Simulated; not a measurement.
# CrCa7F16, PBE: a self-consistent calculation at fixed positions

Program: an electronic-structure code (development build), plane waves with its own PAW datasets. The cell is a crystal's, with a point defect. It was generated, and needn't be a real material.

## Input

Lengths are in Å, energies in eV and positions fractional. Keys for the starting density, mixing and convergence are left out.

```yaml
crystal:
  lattice:
    - [0.0, 5.4203037, 5.4203037]
    - [5.4203037, 0.0, 5.4203037]
    - [5.4203037, 5.4203037, 0.0]
  atoms:
    - { symbol: Cr, position: [0.0, 0.0, 0.0], spin: 4.0 }
    - { symbol: Ca, position: [0.0, 0.0, 0.5] }
    - { symbol: Ca, position: [0.0, 0.5, 0.0] }
    - { symbol: Ca, position: [0.0, 0.5, 0.5] }
    - { symbol: Ca, position: [0.5, 0.0, 0.0] }
    - { symbol: Ca, position: [0.5, 0.0, 0.5] }
    - { symbol: Ca, position: [0.5, 0.5, 0.0] }
    - { symbol: Ca, position: [0.5, 0.5, 0.5] }
    - { symbol: F, position: [0.125, 0.125, 0.125] }
    - { symbol: F, position: [0.125, 0.125, 0.625] }
    - { symbol: F, position: [0.125, 0.625, 0.125] }
    - { symbol: F, position: [0.125, 0.625, 0.625] }
    - { symbol: F, position: [0.625, 0.125, 0.125] }
    - { symbol: F, position: [0.625, 0.125, 0.625] }
    - { symbol: F, position: [0.625, 0.625, 0.125] }
    - { symbol: F, position: [0.625, 0.625, 0.625] }
    - { symbol: F, position: [0.375, 0.375, 0.375] }
    - { symbol: F, position: [0.375, 0.375, 0.875] }
    - { symbol: F, position: [0.375, 0.875, 0.375] }
    - { symbol: F, position: [0.375, 0.875, 0.875] }
    - { symbol: F, position: [0.875, 0.375, 0.375] }
    - { symbol: F, position: [0.875, 0.375, 0.875] }
    - { symbol: F, position: [0.875, 0.875, 0.375] }
    - { symbol: F, position: [0.875, 0.875, 0.875] }
kpoints:
  mp_grid: { grid: [3, 3, 3], shift: [0.0, 0.0, 0.0] }
magnetization:
  spin_polarized: true
scf:
  occupations: { method: gaussian, width: 0.0152 }
hamiltonian:
  pseudopotentials: { kind: paw }
  xc: pbe
basis:
  ecutwfc: 420
```

## Result

- Free energy: -29072.9530 eV per cell, -1211.3730 eV per atom (its zero depends on the PAW datasets)
- Energy extrapolated to zero smearing: -29072.9491 eV per cell
- Valence electrons: 196
- k-points at the start of the run: 14 (the crystal's symmetry wasn't imposed)
- Spin: collinear
- Total spin moment of the cell: about 4.0 μB

Electrons near each atom are the smooth valence density's integral over a sphere (radii in Å: Cr 1.40, Ca 1.40, F 0.96). The spheres may overlap, only waves up to 11 Å⁻¹ are summed, and the values aren't ionic charges. The spin moments are the program's own, from other spheres that don't overlap.

| Atom | Electrons | Spin moment, μB |
|---|---|---|
| Cr 1 | 12.62 | 3.46 |
| Ca 2 | 8.55 | 0.00 |
| Ca 3 | 8.55 | 0.00 |
| Ca 4 | 8.55 | 0.00 |
| Ca 5 | 8.55 | 0.00 |
| Ca 6 | 8.55 | 0.00 |
| Ca 7 | 8.55 | 0.00 |
| Ca 8 | 8.55 | 0.00 |
| F 9 | 6.73 | 0.01 |
| F 10 | 6.73 | 0.02 |
| F 11 | 6.73 | 0.01 |
| F 12 | 6.75 | 0.00 |
| F 13 | 6.73 | 0.01 |
| F 14 | 6.75 | 0.00 |
| F 15 | 6.75 | 0.00 |
| F 16 | 6.75 | 0.00 |
| F 17 | 6.75 | 0.00 |
| F 18 | 6.75 | 0.00 |
| F 19 | 6.75 | 0.00 |
| F 20 | 6.73 | 0.01 |
| F 21 | 6.75 | 0.00 |
| F 22 | 6.73 | 0.01 |
| F 23 | 6.73 | 0.02 |
| F 24 | 6.73 | 0.01 |

Long-wave Fourier components of the smooth valence density, as its integral over the cell times exp(-iG·r), in electrons:

| h k l | d, Å | Re | Im |
|---|---|---|---|
| 0 0 1 | 6.259 | 3.97 | 0.00 |
| 0 1 0 | 6.259 | 4.00 | 0.00 |
| 1 0 0 | 6.259 | 4.00 | 0.00 |
| 1 1 1 | 6.259 | 4.00 | 0.00 |
| 0 1 1 | 5.420 | 4.00 | 0.00 |
| 1 0 1 | 5.420 | 4.00 | 0.00 |
| 1 1 0 | 5.420 | 4.00 | 0.00 |
| 1 2 1 | 3.833 | 3.86 | 0.00 |
| 2 1 1 | 3.833 | 3.87 | 0.00 |
| 0 1 -1 | 3.833 | 3.81 | 0.00 |
| 1 0 -1 | 3.833 | 3.83 | 0.00 |
| 1 1 2 | 3.833 | 3.82 | 0.00 |
| 1 -1 0 | 3.833 | 3.86 | 0.00 |
| 0 1 2 | 3.269 | 3.77 | 0.00 |

This state isn't known to be the ground state.
